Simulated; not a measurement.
# Ta2S4Ti2, LDA: a self-consistent calculation at fixed positions

Program: an electronic-structure code (development build), plane waves with its own PAW datasets. The cell is a known structure type with other elements put in, at an estimated volume. It was generated, and needn't be a real material.

## Input

Lengths are in Å, energies in eV and positions fractional. Keys for the starting density, mixing and convergence are left out.

```yaml
crystal:
  lattice:
    - [1.5700611, 2.71942124, 0.0]
    - [-1.5700611, 2.71942124, 0.0]
    - [0.0, 0.0, 16.56122678]
  atoms:
    - { symbol: Ta, position: [0.3333, 0.3334, 0.25] }
    - { symbol: Ta, position: [0.6666, 0.6667, 0.75] }
    - { symbol: S, position: [0.0, 0.0, 0.1606] }
    - { symbol: S, position: [0.0, 0.0, 0.6606] }
    - { symbol: S, position: [0.0, 0.0, 0.3394] }
    - { symbol: S, position: [0.0, 0.0, 0.8394] }
    - { symbol: Ti, position: [0.0, 0.0, 0.0], spin: 1, spin_axis: [0.0, 0.0, 1.0] }
    - { symbol: Ti, position: [0.0, 0.0, 0.5], spin: -1, spin_axis: [0.0, 0.0, 1.0] }
kpoints:
  mp_grid: { grid: [7, 7, 1], shift: [0.0, 0.0, 0.5] }
magnetization:
  noncollinear: true
  spin_orbit: false
scf:
  occupations: { method: gaussian, width: 0.0121 }
hamiltonian:
  pseudopotentials: { kind: paw }
  xc: lda
basis:
  ecutwfc: 420
```

## Result

- Free energy: -27749.1928 eV per cell, -3468.6491 eV per atom (its zero depends on the PAW datasets)
- Energy extrapolated to zero smearing: -27749.1925 eV per cell
- Valence electrons: 74
- k-points at the start of the run: 49 (the crystal's symmetry wasn't imposed)
- Spin: spinor wavefunctions
- Total spin moment of the cell: about (0.0, 0.0, 2.5) μB

Electrons near each atom are the smooth valence density's integral over a sphere (radii in Å: Ta 1.40, S 1.32, Ti 1.40). The spheres may overlap, only waves up to 11 Å⁻¹ are summed, and the values aren't ionic charges. The spin moments are the program's own, under a smooth weight round each atom that overlaps its neighbours', so an atom can show some of a neighbour's spin and they needn't add up to the total.

| Atom | Electrons | Spin moment (x, y, z), μB |
|---|---|---|
| Ta 1 | 12.00 | 0.00, 0.00, 0.02 |
| Ta 2 | 12.00 | 0.00, 0.00, 0.02 |
| S 3 | 5.76 | 0.00, 0.00, 0.01 |
| S 4 | 5.76 | 0.00, 0.00, 0.01 |
| S 5 | 5.76 | 0.00, 0.00, 0.01 |
| S 6 | 5.76 | 0.00, 0.00, 0.01 |
| Ti 7 | 10.60 | 0.00, 0.00, 0.79 |
| Ti 8 | 10.60 | 0.00, 0.00, 0.79 |

Long-wave Fourier components of the smooth valence density, as its integral over the cell times exp(-iG·r), in electrons:

| h k l | d, Å | Re | Im |
|---|---|---|---|
| 0 0 2 | 8.281 | -10.7 | 0.00 |
| 0 0 4 | 4.140 | 25.9 | 0.00 |
| 0 0 6 | 2.760 | 10.6 | 0.00 |
| 0 1 0 | 2.719 | 16.1 | 0.00 |
| 1 0 0 | 2.719 | 16.1 | 0.00 |
| 1 1 0 | 2.719 | 16.1 | 0.00 |
| 0 1 1 | 2.683 | -9.98 | 0.00 |
| 0 1 -1 | 2.683 | 9.98 | 0.00 |
| 1 0 1 | 2.683 | -9.98 | 0.00 |
| 1 0 -1 | 2.683 | 9.98 | 0.00 |
| 1 1 1 | 2.683 | 9.98 | 0.00 |
| 1 1 -1 | 2.683 | -9.98 | 0.00 |
| 0 1 2 | 2.584 | 14.7 | 0.00 |
| 0 1 -2 | 2.584 | 14.7 | 0.00 |

This state isn't known to be the ground state.
